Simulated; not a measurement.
# FeCo, PBE: a self-consistent calculation at fixed positions

Program: an electronic-structure code (development build), plane waves with its own PAW datasets. The cell is a known structure type with other elements put in, at an estimated volume. It was generated, and needn't be a real material.

## Input

Lengths are in Å, energies in eV and positions fractional. Keys for the starting density, mixing and convergence are left out.

```yaml
crystal:
  lattice:
    - [2.85950444, 0.0, 0.0]
    - [0.0, 2.85950444, 0.0]
    - [0.0, 0.0, 2.85950444]
  atoms:
    - { symbol: Fe, position: [0.0, 0.0, 0.0], spin: 3.19, spin_axis: [0.00159, -0.87506, -0.48402] }
    - { symbol: Co, position: [0.5, 0.5, 0.5], spin: 2.39, spin_axis: [0.24751, -0.83899, 0.4846] }
kpoints:
  mp_grid: { grid: [6, 6, 6], shift: [0.0, 0.0, 0.0] }
magnetization:
  noncollinear: true
  spin_orbit: false
scf:
  occupations: { method: fermi_dirac }
hamiltonian:
  pseudopotentials: { kind: paw }
  xc: pbe
basis:
  ecutwfc: 420
```

## Result

The moments were held by a constraint that the input above leaves out: spin_locking {"lock_directions": true}.

- Free energy: -9606.4371 eV per cell, -4803.2185 eV per atom (its zero depends on the PAW datasets)
- Energy extrapolated to zero smearing: -9606.3967 eV per cell
- Valence electrons: 33
- k-points at the start of the run: 20
- Spin: spinor wavefunctions
- Total spin moment of the cell: about (0.4, -3.8, -0.6) μB

Electrons near each atom are the smooth valence density's integral over a sphere (radii in Å: Fe 1.40, Co 1.39). The spheres may overlap, only waves up to 11 Å⁻¹ are summed, and the values aren't ionic charges. The spin moments are the program's own, under a smooth weight round each atom that overlaps its neighbours', so an atom can show some of a neighbour's spin and they needn't add up to the total.

| Atom | Electrons | Spin moment (x, y, z), μB |
|---|---|---|
| Fe 1 | 15.77 | 0.01, -2.36, -1.29 |
| Co 2 | 16.84 | 0.40, -1.41, 0.74 |

Long-wave Fourier components of the smooth valence density, as its integral over the cell times exp(-iG·r), in electrons:

| h k l | d, Å | Re | Im |
|---|---|---|---|
| 0 0 1 | 2.860 | -1.18 | 0.00 |
| 0 1 0 | 2.860 | -1.18 | 0.00 |
| 1 0 0 | 2.860 | -1.18 | 0.00 |
| 0 1 1 | 2.022 | 18.0 | 0.00 |
| 0 1 -1 | 2.022 | 18.0 | 0.00 |
| 1 0 1 | 2.022 | 18.0 | 0.00 |
| 1 0 -1 | 2.022 | 18.0 | 0.00 |
| 1 1 0 | 2.022 | 18.0 | 0.00 |
| 1 -1 0 | 2.022 | 18.0 | 0.00 |
| 1 1 1 | 1.651 | -1.15 | 0.00 |
| 1 1 -1 | 1.651 | -1.15 | 0.00 |
| 1 -1 1 | 1.651 | -1.15 | 0.00 |
| 1 -1 -1 | 1.651 | -1.15 | 0.00 |
| 0 0 2 | 1.430 | 12.1 | 0.00 |
